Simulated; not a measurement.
# Hf2Te2Ge2, r2SCAN: a self-consistent calculation at fixed positions

Program: an electronic-structure code (development build), plane waves with its own PAW datasets. The cell is strained, with displaced atoms. It was generated, and needn't be a real material.

## Input

Lengths are in Å, energies in eV and positions fractional. Keys for the starting density, mixing and convergence are left out.

```yaml
crystal:
  lattice:
    - [4.103691, 0.036251, 0.089563]
    - [0.036251, 3.838272, 0.001396]
    - [0.196715, 0.003065, 8.813647]
  atoms:
    - { symbol: Hf, position: [0.048974, 0.544172, 0.249359] }
    - { symbol: Hf, position: [0.51492, 0.043278, 0.735788] }
    - { symbol: Te, position: [0.971169, 0.498024, 0.599258] }
    - { symbol: Te, position: [0.442419, 0.037503, 0.383148] }
    - { symbol: Ge, position: [0.052845, 0.048163, 0.982493] }
    - { symbol: Ge, position: [0.513876, 0.523244, 0.998918] }
kpoints:
  mp_grid: { grid: [5, 5, 2], shift: [0.0, 0.0, 0.5] }
magnetization:
  spin_polarized: false
scf:
  occupations: { method: methfessel_paxton, width: 0.0116 }
  lower_state_search: "off"
hamiltonian:
  pseudopotentials: { kind: paw }
  xc: r2scan
basis:
  ecutwfc: 500
```

## Result

- Free energy: -54064.7119 eV per cell, -9010.7853 eV per atom (its zero depends on the PAW datasets)
- Energy extrapolated to zero smearing: -54064.7119 eV per cell
- Valence electrons: 112
- k-points at the start of the run: 25
- Spin: not polarised

Electrons near each atom are the smooth valence density's integral over a sphere (radii in Å: Hf 1.40, Te 1.40, Ge 1.40). The spheres may overlap, only waves up to 11 Å⁻¹ are summed, and the values aren't ionic charges.

| Atom | Electrons |
|---|---|
| Hf 1 | 23.82 |
| Hf 2 | 23.79 |
| Te 3 | 14.27 |
| Te 4 | 14.29 |
| Ge 5 | 12.92 |
| Ge 6 | 12.92 |

Long-wave Fourier components of the smooth valence density, as its integral over the cell times exp(-iG·r), in electrons:

| h k l | d, Å | Re | Im |
|---|---|---|---|
| 0 0 1 | 8.807 | 1.34 | 0.17 |
| 0 0 2 | 4.404 | -13.8 | -0.66 |
| 1 0 0 | 4.100 | -0.88 | -9.04 |
| 0 1 0 | 3.838 | -0.67 | -4.34 |
| 1 0 1 | 3.781 | -11.3 | -25.3 |
| 1 0 -1 | 3.656 | 11.2 | 22.0 |
| 0 1 1 | 3.518 | 7.89 | 25.2 |
| 0 1 -1 | 3.518 | -10.2 | -23.5 |
| 1 0 2 | 3.069 | 7.89 | -11.4 |
| 1 0 -2 | 2.937 | -4.06 | 14.1 |
| 0 0 3 | 2.936 | 30.9 | 5.24 |
| 0 1 2 | 2.893 | -0.48 | 14.8 |
| 0 1 -2 | 2.893 | -4.12 | -18.3 |
| 1 1 0 | 2.828 | -30.4 | 4.69 |

This state isn't known to be the ground state.
